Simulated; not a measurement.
# K2Al2F8, a composed functional: a self-consistent calculation at fixed positions

Program: an electronic-structure code (development build), plane waves with its own PAW datasets. The cell matches entry 1000126 of the Crystallography Open Database, at 1.044 times its volume per atom.

## Input

Lengths are in Å, energies in eV and positions fractional. Keys for the starting density, mixing and convergence are left out.

```yaml
crystal:
  lattice:
    - [5.11542011, 0.0, 0.0]
    - [0.0, 5.11542011, 0.0]
    - [0.0, 0.0, 6.24498958]
  atoms:
    - { symbol: K, position: [0.0, 0.5, 0.5] }
    - { symbol: K, position: [0.5, 0.0, 0.5] }
    - { symbol: Al, position: [0.0, 0.0, 0.0] }
    - { symbol: Al, position: [0.5, 0.5, 0.0] }
    - { symbol: F, position: [0.0, 0.0, 0.2843] }
    - { symbol: F, position: [0.5, 0.5, 0.7157] }
    - { symbol: F, position: [0.0, 0.0, 0.7157] }
    - { symbol: F, position: [0.5, 0.5, 0.2843] }
    - { symbol: F, position: [0.2986, 0.7986, 0.0] }
    - { symbol: F, position: [0.2014, 0.2986, 0.0] }
    - { symbol: F, position: [0.7014, 0.2014, 0.0] }
    - { symbol: F, position: [0.7986, 0.7014, 0.0] }
kpoints:
  mp_grid: { grid: [4, 4, 3], shift: [0.5, 0.5, 0.0] }
magnetization:
  spin_polarized: false
scf:
  occupations: { method: fermi_dirac, width: 0.0172 }
  lower_state_search: "off"
hamiltonian:
  pseudopotentials: { kind: paw }
  xc: { exchange: { b88: 0.11, rpbe: 0.89 }, correlation: lda }
basis:
  ecutwfc: 420
```

## Result

- Free energy: -10808.5858 eV per cell, -900.7155 eV per atom (its zero depends on the PAW datasets)
- Energy extrapolated to zero smearing: -10808.5858 eV per cell
- Valence electrons: 80
- k-points at the start of the run: 6
- Spin: not polarised

Electrons near each atom are the smooth valence density's integral over a sphere (radii in Å: K 1.40, Al 1.40, F 0.96). The spheres may overlap, only waves up to 11 Å⁻¹ are summed, and the values aren't ionic charges.

| Atom | Electrons |
|---|---|
| K 1 | 7.81 |
| K 2 | 7.81 |
| Al 3 | 4.45 |
| Al 4 | 4.45 |
| F 5 | 6.80 |
| F 6 | 6.80 |
| F 7 | 6.80 |
| F 8 | 6.80 |
| F 9 | 6.85 |
| F 10 | 6.85 |
| F 11 | 6.85 |
| F 12 | 6.85 |

Long-wave Fourier components of the smooth valence density, as its integral over the cell times exp(-iG·r), in electrons:

| h k l | d, Å | Re | Im |
|---|---|---|---|
| 0 0 1 | 6.245 | 9.59 | 0.00 |
| 1 1 0 | 3.617 | 11.8 | 0.00 |
| 1 -1 0 | 3.617 | 11.8 | 0.00 |
| 1 1 1 | 3.130 | 4.47 | 0.00 |
| 1 1 -1 | 3.130 | 4.47 | 0.00 |
| 1 -1 1 | 3.130 | 4.47 | 0.00 |
| 1 -1 -1 | 3.130 | 4.47 | 0.00 |
| 0 0 2 | 3.123 | 13.2 | 0.00 |
| 0 2 0 | 2.558 | 12.6 | 0.00 |
| 2 0 0 | 2.558 | 12.6 | 0.00 |
| 0 2 1 | 2.367 | -27.3 | 0.00 |
| 0 2 -1 | 2.367 | -27.3 | 0.00 |
| 2 0 1 | 2.367 | -27.3 | 0.00 |
| 2 0 -1 | 2.367 | -27.3 | 0.00 |

This state isn't known to be the ground state.
